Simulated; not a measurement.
# S2LaCs, r2SCAN: a self-consistent calculation at fixed positions

Program: an electronic-structure code (development build), plane waves with its own PAW datasets. The cell is a known structure type with other elements put in, then strained and with its atoms displaced. It was generated, and needn't be a real material.

## Input

Lengths are in Å, energies in eV and positions fractional. Keys for the starting density, mixing and convergence are left out.

```yaml
crystal:
  lattice:
    - [4.431637, -0.007762, -0.000653]
    - [-2.222541, 3.864491, 0.025313]
    - [-2.219178, 1.340199, 7.616385]
  atoms:
    - { symbol: S, position: [0.302718, 0.778261, 0.712869] }
    - { symbol: S, position: [0.711012, 0.243251, 0.301264] }
    - { symbol: La, position: [0.508197, 0.535937, 0.509203] }
    - { symbol: Cs, position: [0.984385, 0.978474, 0.017099] }
kpoints:
  mp_grid: { grid: [5, 5, 3], shift: [0.0, 0.5, 0.0] }
magnetization:
  spin_polarized: false
scf:
  occupations: { method: fermi_dirac }
  lower_state_search: "off"
hamiltonian:
  pseudopotentials: { kind: paw }
  xc: r2scan
basis:
  ecutwfc: 500
```

## Result

- Free energy: -13770.4329 eV per cell, -3442.6082 eV per atom (its zero depends on the PAW datasets)
- Energy extrapolated to zero smearing: -13770.4329 eV per cell
- Valence electrons: 32
- k-points at the start of the run: 38
- Spin: not polarised

Electrons near each atom are the smooth valence density's integral over a sphere (radii in Å: S 1.32, La 1.40, Cs 1.40). The spheres may overlap, only waves up to 11 Å⁻¹ are summed, and the values aren't ionic charges.

| Atom | Electrons |
|---|---|
| S 1 | 5.36 |
| S 2 | 5.36 |
| La 3 | 8.09 |
| Cs 4 | 6.72 |

Long-wave Fourier components of the smooth valence density, as its integral over the cell times exp(-iG·r), in electrons:

| h k l | d, Å | Re | Im |
|---|---|---|---|
| 0 0 1 | 7.607 | -4.67 | -0.14 |
| 0 0 2 | 3.804 | 3.45 | -1.01 |
| 1 -1 -1 | 3.800 | 2.46 | -0.73 |
| 0 1 0 | 3.798 | -0.12 | 1.76 |
| 1 0 0 | 3.788 | -3.25 | 0.81 |
| 0 1 1 | 3.671 | 2.16 | -0.58 |
| 1 -1 0 | 3.640 | 2.22 | 0.60 |
| 1 0 -1 | 3.631 | 3.25 | 0.87 |
| 1 -1 -2 | 3.201 | 12.0 | 2.34 |
| 1 0 1 | 3.194 | 13.9 | -1.05 |
| 0 1 -1 | 3.178 | 13.1 | -0.05 |
| 0 1 2 | 2.966 | 1.49 | 0.75 |
| 1 -1 1 | 2.933 | -0.46 | -0.88 |
| 1 0 -2 | 2.928 | 2.71 | 0.79 |

This state isn't known to be the ground state.
